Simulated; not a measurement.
# Li2Ti4O8, PBE +U: a self-consistent calculation at fixed positions

Program: an electronic-structure code (development build), plane waves with its own PAW datasets. The cell is a known structure type with other elements put in, at an estimated volume. It was generated, and needn't be a real material.

## Input

Lengths are in Å, energies in eV and positions fractional. Keys for the starting density, mixing and convergence are left out.

```yaml
crystal:
  lattice:
    - [0.0, 4.1477784, 4.1477784]
    - [4.1477784, 0.0, 4.1477784]
    - [4.1477784, 4.1477784, 0.0]
  atoms:
    - { symbol: Li, position: [0.0, 0.0, 0.0] }
    - { symbol: Li, position: [0.25, 0.25, 0.25] }
    - { symbol: Ti, position: [0.625, 0.625, 0.625] }
    - { symbol: Ti, position: [0.125, 0.625, 0.625] }
    - { symbol: Ti, position: [0.625, 0.625, 0.125] }
    - { symbol: Ti, position: [0.625, 0.125, 0.625] }
    - { symbol: O, position: [0.3859, 0.3859, 0.3859] }
    - { symbol: O, position: [0.4077, 0.8641, 0.8641] }
    - { symbol: O, position: [0.3859, 0.3859, 0.8423] }
    - { symbol: O, position: [0.8641, 0.4077, 0.8641] }
    - { symbol: O, position: [0.8423, 0.3859, 0.3859] }
    - { symbol: O, position: [0.8641, 0.8641, 0.8641] }
    - { symbol: O, position: [0.3859, 0.8423, 0.3859] }
    - { symbol: O, position: [0.8641, 0.8641, 0.4077] }
kpoints:
  mp_grid: { grid: [4, 4, 4], shift: [0.0, 0.0, 0.0] }
magnetization:
  spin_polarized: true
scf:
  occupations: { method: fermi_dirac, width: 0.0383 }
hamiltonian:
  pseudopotentials: { kind: paw }
  xc: pbe
  hubbard:
    projectors: all-electron-ortho-atomic
    sites: [{ species: Ti, l: d, u_eff: 1.51 }]
basis:
  ecutwfc: 420
```

## Result

- Free energy: -14962.1915 eV per cell, -1068.7280 eV per atom (its zero depends on the PAW datasets)
- Energy extrapolated to zero smearing: -14962.1834 eV per cell
- Valence electrons: 102
- k-points at the start of the run: 8
- Spin: collinear
- Total spin moment of the cell: about 1.3 μB

Electrons near each atom are the smooth valence density's integral over a sphere (radii in Å: Li 1.40, Ti 1.40, O 0.95). The spheres may overlap, only waves up to 11 Å⁻¹ are summed, and the values aren't ionic charges. The spin moments are the program's own, from other spheres that don't overlap.

| Atom | Electrons | Spin moment, μB |
|---|---|---|
| Li 1 | 3.61 | 0.00 |
| Li 2 | 3.61 | 0.00 |
| Ti 3 | 11.93 | 0.22 |
| Ti 4 | 11.93 | 0.22 |
| Ti 5 | 11.93 | 0.22 |
| Ti 6 | 11.93 | 0.22 |
| O 7 | 5.79 | -0.01 |
| O 8 | 5.79 | -0.01 |
| O 9 | 5.79 | -0.01 |
| O 10 | 5.79 | -0.01 |
| O 11 | 5.79 | -0.01 |
| O 12 | 5.79 | -0.01 |
| O 13 | 5.79 | -0.01 |
| O 14 | 5.79 | -0.01 |

Long-wave Fourier components of the smooth valence density, as its integral over the cell times exp(-iG·r), in electrons:

| h k l | d, Å | Re | Im |
|---|---|---|---|
| 0 0 1 | 4.789 | -14.1 | 14.1 |
| 0 1 0 | 4.789 | -14.1 | 14.1 |
| 1 0 0 | 4.789 | -14.1 | 14.1 |
| 1 1 1 | 4.789 | -14.1 | -14.1 |
| 0 1 -1 | 2.933 | 4.37 | 0.00 |
| 1 0 -1 | 2.933 | 4.37 | 0.00 |
| 1 1 2 | 2.933 | 4.37 | 0.00 |
| 1 2 1 | 2.933 | 4.37 | 0.00 |
| 1 -1 0 | 2.933 | 4.37 | 0.00 |
| 2 1 1 | 2.933 | 4.37 | 0.00 |
| 0 1 2 | 2.501 | 9.65 | 9.65 |
| 0 2 1 | 2.501 | 9.65 | 9.65 |
| 1 0 2 | 2.501 | 9.65 | 9.65 |
| 1 2 2 | 2.501 | 9.65 | -9.65 |

This state isn't known to be the ground state.
